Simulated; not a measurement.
# InPd2Dy, a composed functional: a self-consistent calculation at fixed positions

Program: an electronic-structure code (development build), plane waves with its own PAW datasets. The cell is a known structure type with other elements put in, at an estimated volume. It was generated, and needn't be a real material.

## Input

Lengths are in Å, energies in eV and positions fractional. Keys for the starting density, mixing and convergence are left out.

```yaml
crystal:
  lattice:
    - [0.0, 3.318278, 3.318278]
    - [3.318278, 0.0, 3.318278]
    - [3.318278, 3.318278, 0.0]
  atoms:
    - { symbol: In, position: [0.5, 0.5, 0.5] }
    - { symbol: Pd, position: [0.25, 0.25, 0.25] }
    - { symbol: Pd, position: [0.75, 0.75, 0.75] }
    - { symbol: Dy, position: [0.0, 0.0, 0.0] }
kpoints:
  mp_grid: { grid: [5, 5, 5], shift: [0.0, 0.0, 0.0] }
magnetization:
  spin_polarized: false
scf:
  occupations: { method: fermi_dirac, width: 0.042 }
  lower_state_search: "off"
hamiltonian:
  pseudopotentials: { kind: paw }
  xc: { exchange: { pbe: 0.77, rpbe: 0.23 }, correlation: pbe }
basis:
  ecutwfc: 420
```

## Result

- Free energy: -30155.7092 eV per cell, -7538.9273 eV per atom (its zero depends on the PAW datasets)
- Energy extrapolated to zero smearing: -30155.5877 eV per cell
- Valence electrons: 69
- k-points at the start of the run: 10
- Spin: not polarised

Electrons near each atom are the smooth valence density's integral over a sphere (radii in Å: In 1.40, Pd 1.40, Dy 1.40). The spheres may overlap, only waves up to 11 Å⁻¹ are summed, and the values aren't ionic charges.

| Atom | Electrons |
|---|---|
| In 1 | 11.60 |
| Pd 2 | 17.36 |
| Pd 3 | 17.36 |
| Dy 4 | 18.09 |

Long-wave Fourier components of the smooth valence density, as the integral over the cell of the density times exp(-iG·r), in electrons:

| h k l | d, Å | Re | Im |
|---|---|---|---|
| 0 1 0 | 3.832 | 5.64 | 0.00 |
| 1 0 0 | 3.832 | 5.64 | 0.00 |
| 0 0 1 | 3.832 | 5.64 | 0.00 |
| 1 1 1 | 3.832 | 5.64 | 0.00 |
| 1 1 0 | 3.318 | -3.37 | 0.00 |
| 0 1 1 | 3.318 | -3.37 | 0.00 |
| 1 0 1 | 3.318 | -3.37 | 0.00 |
| 1 -1 0 | 2.346 | 34.5 | 0.00 |
| 0 1 -1 | 2.346 | 34.5 | 0.00 |
| 1 0 -1 | 2.346 | 34.5 | 0.00 |
| 1 2 1 | 2.346 | 34.5 | 0.00 |
| 2 1 1 | 2.346 | 34.5 | 0.00 |
| 1 1 2 | 2.346 | 34.5 | 0.00 |
| 0 2 1 | 2.001 | 3.92 | 0.00 |

This state isn't known to be the ground state. Spin polarisation was switched off, and a magnetic state may lie much lower.
